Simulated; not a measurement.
# Sb2La2Zn2Te6, LDA with spin-orbit coupling: a self-consistent calculation at fixed positions

Program: an electronic-structure code (development build), plane waves with its own PAW datasets. The cell is a known structure type with other elements put in, then strained and with its atoms displaced. It was generated, and needn't be a real material.

## Input

Lengths are in Å, energies in eV and positions fractional. Keys for the starting density, mixing and convergence are left out.

```yaml
crystal:
  lattice:
    - [4.414095, 0.00502, -0.003309]
    - [2.197851, -8.069519, 0.000565]
    - [0.008815, 0.003228, -11.715765]
  atoms:
    - { symbol: Sb, position: [0.724472, 0.509909, 0.763285] }
    - { symbol: Sb, position: [0.274793, 0.498838, 0.250019] }
    - { symbol: La, position: [0.038661, 0.983182, 0.004533] }
    - { symbol: La, position: [0.00102, 0.981598, 0.488196] }
    - { symbol: Zn, position: [0.441571, 0.098963, 0.75304] }
    - { symbol: Zn, position: [0.5061, 0.927368, 0.252483] }
    - { symbol: Te, position: [0.338181, 0.244006, 0.93201] }
    - { symbol: Te, position: [0.602694, 0.759566, 0.428836] }
    - { symbol: Te, position: [0.667799, 0.7491, 0.071025] }
    - { symbol: Te, position: [0.353329, 0.26631, 0.575019] }
    - { symbol: Te, position: [0.074798, 0.909988, 0.741808] }
    - { symbol: Te, position: [0.935132, 0.134974, 0.240355] }
kpoints:
  mp_grid: { grid: [4, 3, 2], shift: [0.5, 0.5, 0.0] }
magnetization:
  noncollinear: true
  spin_orbit: true
scf:
  occupations: { method: fermi_dirac }
hamiltonian:
  pseudopotentials: { kind: paw_fr }
  xc: lda
basis:
  ecutwfc: 420
```

## Result

- Free energy: -72313.4063 eV per cell, -6026.1172 eV per atom (its zero depends on the PAW datasets)
- Energy extrapolated to zero smearing: -72313.2407 eV per cell
- Valence electrons: 172
- k-points at the start of the run: 12
- Spin: spinor wavefunctions, with every site's spin moment under 0.01 μB

Electrons near each atom are the smooth valence density's integral over a sphere (radii in Å: Sb 1.40, La 1.40, Zn 1.40, Te 1.40). The spheres may overlap, only waves up to 11 Å⁻¹ are summed, and the values aren't ionic charges.

| Atom | Electrons |
|---|---|
| Sb 1 | 12.76 |
| Sb 2 | 12.78 |
| La 3 | 8.31 |
| La 4 | 8.28 |
| Zn 5 | 11.54 |
| Zn 6 | 11.38 |
| Te 7 | 14.22 |
| Te 8 | 14.29 |
| Te 9 | 14.22 |
| Te 10 | 14.13 |
| Te 11 | 14.24 |
| Te 12 | 14.19 |

Long-wave Fourier components of the smooth valence density, as its integral over the cell times exp(-iG·r), in electrons:

| h k l | d, Å | Re | Im |
|---|---|---|---|
| 0 0 1 | 11.716 | 1.70 | -0.99 |
| 0 1 0 | 8.072 | 32.3 | -1.93 |
| 0 1 -1 | 6.649 | -16.9 | -1.64 |
| 0 1 1 | 6.645 | 16.6 | -1.44 |
| 0 0 2 | 5.858 | -23.5 | -0.24 |
| 0 1 -2 | 4.742 | 1.87 | 5.87 |
| 0 1 2 | 4.740 | -0.57 | 4.33 |
| 1 0 0 | 4.260 | -17.4 | -7.58 |
| 1 1 0 | 4.255 | -17.8 | -6.74 |
| 0 2 0 | 4.036 | -0.55 | 1.75 |
| 1 0 1 | 4.006 | 11.8 | 2.48 |
| 1 0 -1 | 4.002 | -4.45 | 1.58 |
| 1 1 1 | 4.001 | -7.17 | -2.72 |
| 1 1 -1 | 3.998 | -0.46 | -0.67 |

This state isn't known to be the ground state.
